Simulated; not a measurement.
# Bi2Li2F8, a composed functional: a self-consistent calculation at fixed positions

Program: an electronic-structure code (development build), plane waves with its own PAW datasets. The cell is strained, with displaced atoms. It was generated, and needn't be a real material. It carries a charge of -2 e.

## Input

Lengths are in Å, energies in eV and positions fractional. Keys for the starting density, mixing and convergence are left out.

```yaml
crystal:
  lattice:
    - [0.000768, 5.3004, -0.000301]
    - [5.298032, 0.000768, 0.000265]
    - [2.649118, 2.650906, -5.65769]
  atoms:
    - { symbol: Bi, position: [0.987962, 0.982355, 0.009292] }
    - { symbol: Bi, position: [0.746547, 0.269885, 0.501503] }
    - { symbol: Li, position: [0.474786, 0.475911, 0.995867] }
    - { symbol: Li, position: [0.22758, 0.70996, 0.512864] }
    - { symbol: F, position: [0.342503, 0.401245, 0.654705] }
    - { symbol: F, position: [0.131549, 0.249783, 0.178377] }
    - { symbol: F, position: [0.030422, 0.952989, 0.653726] }
    - { symbol: F, position: [0.702131, 0.594945, 0.152611] }
    - { symbol: F, position: [0.433455, 0.838344, 0.859795] }
    - { symbol: F, position: [0.596908, 0.012287, 0.345517] }
    - { symbol: F, position: [0.732164, 0.284949, 0.82071] }
    - { symbol: F, position: [0.030482, 0.644001, 0.342114] }
kpoints:
  mp_grid: { grid: [4, 4, 3], shift: [0.5, 0.5, 0.0] }
magnetization:
  spin_polarized: false
scf:
  occupations: { method: fermi_dirac }
  lower_state_search: "off"
hamiltonian:
  pseudopotentials: { kind: paw }
  xc:
    exchange: { pbe: { weight: 1.0, kappa: 0.983, mu: 0.1929 } }
    correlation: pbe
total_charge: -2
basis:
  ecutwfc: 420
```

## Result

- Free energy: -31559.0786 eV per cell, -2629.9232 eV per atom (its zero depends on the PAW datasets)
- Energy extrapolated to zero smearing: -31559.0185 eV per cell
- Valence electrons: 94
- k-points at the start of the run: 24
- Spin: not polarised

Electrons near each atom are the smooth valence density's integral over a sphere (radii in Å: Bi 1.40, Li 1.40, F 0.96). The spheres may overlap, only waves up to 11 Å⁻¹ are summed, and the values aren't ionic charges.

| Atom | Electrons |
|---|---|
| Bi 1 | 12.86 |
| Bi 2 | 12.93 |
| Li 3 | 3.72 |
| Li 4 | 3.64 |
| F 5 | 6.76 |
| F 6 | 6.75 |
| F 7 | 6.73 |
| F 8 | 6.76 |
| F 9 | 6.74 |
| F 10 | 6.73 |
| F 11 | 6.77 |
| F 12 | 6.79 |

Long-wave Fourier components of the smooth valence density, as the integral over the cell of the density times exp(-iG·r), in electrons:

| h k l | d, Å | Re | Im |
|---|---|---|---|
| 0 0 1 | 5.658 | -1.02 | -0.66 |
| 1 0 1 | 4.800 | 8.13 | -10.4 |
| 1 0 0 | 4.800 | 8.60 | 10.4 |
| 0 1 0 | 4.798 | 7.06 | -8.89 |
| 0 1 1 | 4.798 | 11.1 | 12.1 |
| 1 1 1 | 3.748 | -1.09 | 5.40 |
| 1 -1 0 | 3.747 | -0.24 | -1.16 |
| 1 1 2 | 3.124 | 16.2 | -2.33 |
| 1 1 0 | 3.124 | 17.3 | 1.31 |
| 1 -1 1 | 3.124 | 17.8 | 1.97 |
| 1 -1 -1 | 3.123 | 18.8 | 2.75 |
| 1 0 2 | 3.073 | -3.18 | -3.95 |
| 1 0 -1 | 3.073 | -2.43 | 4.09 |
| 0 1 -1 | 3.073 | 1.28 | 2.35 |

This state isn't known to be the ground state.
